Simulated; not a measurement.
# Sm2Rh5Ga9, PBE: a self-consistent calculation at fixed positions

Program: an electronic-structure code (development build), plane waves with its own PAW datasets. The cell is a known structure type with other elements put in, at an estimated volume. It was generated, and needn't be a real material.

## Input

Lengths are in Å, energies in eV and positions fractional. Keys for the starting density, mixing and convergence are left out.

```yaml
crystal:
  lattice:
    - [0.0, 6.129935, 0.0]
    - [6.129935, 0.0, 0.0]
    - [3.064967, 3.064967, -6.723234]
  atoms:
    - { symbol: Sm, position: [0.5, 0.0, 0.0] }
    - { symbol: Sm, position: [0.0, 0.5, 0.0] }
    - { symbol: Rh, position: [0.1797, 0.1797, 0.6406] }
    - { symbol: Rh, position: [0.8203, 0.8203, 0.3594] }
    - { symbol: Rh, position: [0.75, 0.25, 0.5] }
    - { symbol: Rh, position: [0.25, 0.75, 0.5] }
    - { symbol: Rh, position: [0.5, 0.5, 0.0] }
    - { symbol: Ga, position: [0.4404, 0.4404, 0.6999] }
    - { symbol: Ga, position: [0.4404, 0.8597, 0.6999] }
    - { symbol: Ga, position: [0.8597, 0.8597, 0.6999] }
    - { symbol: Ga, position: [0.8597, 0.4404, 0.6999] }
    - { symbol: Ga, position: [0.5596, 0.1403, 0.3001] }
    - { symbol: Ga, position: [0.5596, 0.5596, 0.3001] }
    - { symbol: Ga, position: [0.1403, 0.5596, 0.3001] }
    - { symbol: Ga, position: [0.1403, 0.1403, 0.3001] }
    - { symbol: Ga, position: [0.0, 0.0, 0.0] }
kpoints:
  mp_grid: { grid: [3, 3, 3], shift: [0.0, 0.0, 0.0] }
magnetization:
  spin_polarized: false
scf:
  occupations: { method: fermi_dirac }
  lower_state_search: "off"
hamiltonian:
  pseudopotentials: { kind: paw }
  xc: pbe
basis:
  ecutwfc: 420
```

## Result

- Free energy: -82551.8030 eV per cell, -5159.4877 eV per atom (its zero depends on the PAW datasets)
- Energy extrapolated to zero smearing: -82551.0061 eV per cell
- Valence electrons: 234
- k-points at the start of the run: 6
- Spin: not polarised

Electrons near each atom are the smooth valence density's integral over a sphere (radii in Å: Sm 1.40, Rh 1.40, Ga 1.40). The spheres may overlap, only waves up to 11 Å⁻¹ are summed, and the values aren't ionic charges.

| Atom | Electrons |
|---|---|
| Sm 1 | 13.85 |
| Sm 2 | 13.85 |
| Rh 3 | 16.36 |
| Rh 4 | 16.36 |
| Rh 5 | 16.54 |
| Rh 6 | 16.54 |
| Rh 7 | 16.35 |
| Ga 8 | 12.39 |
| Ga 9 | 12.39 |
| Ga 10 | 12.39 |
| Ga 11 | 12.39 |
| Ga 12 | 12.39 |
| Ga 13 | 12.39 |
| Ga 14 | 12.39 |
| Ga 15 | 12.39 |
| Ga 16 | 12.24 |

Long-wave Fourier components of the smooth valence density, as its integral over the cell times exp(-iG·r), in electrons:

| h k l | d, Å | Re | Im |
|---|---|---|---|
| 0 0 1 | 6.723 | -24.8 | 0.00 |
| 0 1 0 | 5.578 | -4.20 | 0.00 |
| 0 1 1 | 5.578 | -4.20 | 0.00 |
| 1 0 0 | 5.578 | -4.20 | 0.00 |
| 1 0 1 | 5.578 | -4.20 | 0.00 |
| 1 1 1 | 4.335 | 6.46 | 0.00 |
| 1 -1 0 | 4.335 | 6.46 | 0.00 |
| 1 1 0 | 3.643 | 9.34 | 0.00 |
| 1 1 2 | 3.643 | 9.34 | 0.00 |
| 1 -1 1 | 3.643 | 9.34 | 0.00 |
| 1 -1 -1 | 3.643 | 9.34 | 0.00 |
| 0 1 -1 | 3.618 | -7.23 | 0.00 |
| 1 0 -1 | 3.618 | -7.23 | 0.00 |
| 0 1 2 | 3.618 | -7.23 | 0.00 |

This state isn't known to be the ground state.
